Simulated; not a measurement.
# Ba3Cr2O8, r2SCAN: a self-consistent calculation at fixed positions

Program: an electronic-structure code (development build), plane waves with its own PAW datasets. The cell matches entry 2002216 of the Crystallography Open Database, at 1.024 times its volume per atom.

## Input

Lengths are in Å, energies in eV and positions fractional. Keys for the starting density, mixing and convergence are left out.

```yaml
crystal:
  lattice:
    - [2.90090722, 1.67483679, 7.18482712]
    - [-2.90090722, 1.67483679, 7.18482712]
    - [0.0, -3.34968366, 7.18482712]
  atoms:
    - { symbol: Ba, position: [0.0, 0.0, 0.0] }
    - { symbol: Ba, position: [0.2053, 0.2053, 0.2053] }
    - { symbol: Ba, position: [0.7947, 0.7947, 0.7947] }
    - { symbol: Cr, position: [0.408, 0.408, 0.408] }
    - { symbol: Cr, position: [0.592, 0.592, 0.592] }
    - { symbol: O, position: [0.327, 0.327, 0.327] }
    - { symbol: O, position: [0.673, 0.673, 0.673] }
    - { symbol: O, position: [0.738, 0.218, 0.738] }
    - { symbol: O, position: [0.738, 0.738, 0.218] }
    - { symbol: O, position: [0.218, 0.738, 0.738] }
    - { symbol: O, position: [0.262, 0.782, 0.262] }
    - { symbol: O, position: [0.782, 0.262, 0.262] }
    - { symbol: O, position: [0.262, 0.262, 0.782] }
kpoints:
  mp_grid: { grid: [4, 4, 4], shift: [0.0, 0.0, 0.0] }
magnetization:
  spin_polarized: false
scf:
  occupations: { method: tetrahedron }
  lower_state_search: "off"
hamiltonian:
  pseudopotentials: { kind: paw }
  xc: r2scan
basis:
  ecutwfc: 500
```

## Result

- Free energy: -29219.2888 eV per cell, -2247.6376 eV per atom (its zero depends on the PAW datasets)
- Valence electrons: 106
- k-points at the start of the run: 13
- Spin: not polarised

Electrons near each atom are the smooth valence density's integral over a sphere (radii in Å: Ba 1.40, Cr 1.40, O 0.95). The spheres may overlap, only waves up to 11 Å⁻¹ are summed, and the values aren't ionic charges.

| Atom | Electrons |
|---|---|
| Ba 1 | 7.36 |
| Ba 2 | 7.37 |
| Ba 3 | 7.37 |
| Cr 4 | 14.74 |
| Cr 5 | 14.74 |
| O 6 | 5.63 |
| O 7 | 5.63 |
| O 8 | 5.62 |
| O 9 | 5.62 |
| O 10 | 5.62 |
| O 11 | 5.62 |
| O 12 | 5.62 |
| O 13 | 5.62 |

Long-wave Fourier components of the smooth valence density, as its integral over the cell times exp(-iG·r), in electrons:

| h k l | d, Å | Re | Im |
|---|---|---|---|
| 1 1 1 | 7.185 | -0.30 | 0.00 |
| 0 0 1 | 4.893 | -14.0 | 0.00 |
| 0 1 0 | 4.893 | -14.0 | 0.00 |
| 1 0 0 | 4.893 | -14.0 | 0.00 |
| 0 1 1 | 4.554 | 8.98 | 0.00 |
| 1 1 0 | 4.554 | 8.98 | 0.00 |
| 1 0 1 | 4.554 | 8.98 | 0.00 |
| 1 2 1 | 3.675 | -18.4 | 0.00 |
| 1 1 2 | 3.675 | -18.4 | 0.00 |
| 2 1 1 | 3.675 | -18.4 | 0.00 |
| 2 2 2 | 3.592 | -26.8 | 0.00 |
| 1 2 2 | 3.272 | 17.7 | 0.00 |
| 2 2 1 | 3.272 | 17.7 | 0.00 |
| 2 1 2 | 3.272 | 17.7 | 0.00 |

This state isn't known to be the ground state.
